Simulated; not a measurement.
# Ba2Ti2P2Cl2, PBE with spin-orbit coupling: a self-consistent calculation at fixed positions

Program: an electronic-structure code (development build), plane waves with its own PAW datasets. The cell is a known structure type with other elements put in, at an estimated volume. It was generated, and needn't be a real material.

## Input

Lengths are in Å, energies in eV and positions fractional. Keys for the starting density, mixing and convergence are left out.

```yaml
crystal:
  lattice:
    - [4.417739, 0.0, 0.0]
    - [0.0, 4.417739, 0.0]
    - [0.0, 0.0, 10.052223]
  atoms:
    - { symbol: Ba, position: [0.25, 0.25, 0.33177] }
    - { symbol: Ba, position: [0.75, 0.75, 0.66823] }
    - { symbol: Ti, position: [0.25, 0.75, 0.0], spin: 1, spin_axis: [0.0, 0.0, 1.0] }
    - { symbol: Ti, position: [0.75, 0.25, 0.0], spin: -1, spin_axis: [0.0, 0.0, 1.0] }
    - { symbol: P, position: [0.75, 0.75, 0.1491] }
    - { symbol: P, position: [0.25, 0.25, 0.8509] }
    - { symbol: Cl, position: [0.25, 0.75, 0.5] }
    - { symbol: Cl, position: [0.75, 0.25, 0.5] }
kpoints:
  mp_grid: { grid: [4, 4, 2], shift: [0.0, 0.0, 0.5] }
magnetization:
  noncollinear: true
  spin_orbit: true
scf:
  occupations: { method: fermi_dirac }
hamiltonian:
  pseudopotentials: { kind: paw_fr }
  xc: pbe
basis:
  ecutwfc: 420
```

## Result

- Free energy: -20588.5469 eV per cell, -2573.5684 eV per atom (its zero depends on the PAW datasets)
- Energy extrapolated to zero smearing: -20588.4487 eV per cell
- Valence electrons: 68
- k-points at the start of the run: 7
- Spin: spinor wavefunctions, with every site's spin moment under 0.01 μB

Electrons near each atom are the smooth valence density's integral over a sphere (radii in Å: Ba 1.40, Ti 1.40, P 1.39, Cl 1.28). The spheres may overlap, only waves up to 11 Å⁻¹ are summed, and the values aren't ionic charges.

| Atom | Electrons |
|---|---|
| Ba 1 | 7.47 |
| Ba 2 | 7.47 |
| Ti 3 | 10.68 |
| Ti 4 | 10.68 |
| P 5 | 4.45 |
| P 6 | 4.45 |
| Cl 7 | 6.42 |
| Cl 8 | 6.42 |

Long-wave Fourier components of the smooth valence density, as its integral over the cell times exp(-iG·r), in electrons:

| h k l | d, Å | Re | Im |
|---|---|---|---|
| 0 0 1 | 10.052 | 6.31 | 0.00 |
| 0 0 2 | 5.026 | 21.8 | 0.00 |
| 0 1 1 | 4.044 | -4.47 | 0.00 |
| 0 1 -1 | 4.044 | 4.47 | 0.00 |
| 1 0 1 | 4.044 | -4.47 | 0.00 |
| 1 0 -1 | 4.044 | 4.47 | 0.00 |
| 0 0 3 | 3.351 | 11.6 | 0.00 |
| 0 1 2 | 3.318 | 11.2 | 0.00 |
| 0 1 -2 | 3.318 | -11.2 | 0.00 |
| 1 0 2 | 3.318 | 11.2 | 0.00 |
| 1 0 -2 | 3.318 | -11.2 | 0.00 |
| 1 1 0 | 3.124 | 11.0 | 0.00 |
| 1 -1 0 | 3.124 | -11.0 | 0.00 |
| 1 1 1 | 2.983 | 8.54 | 0.00 |

This state isn't known to be the ground state.
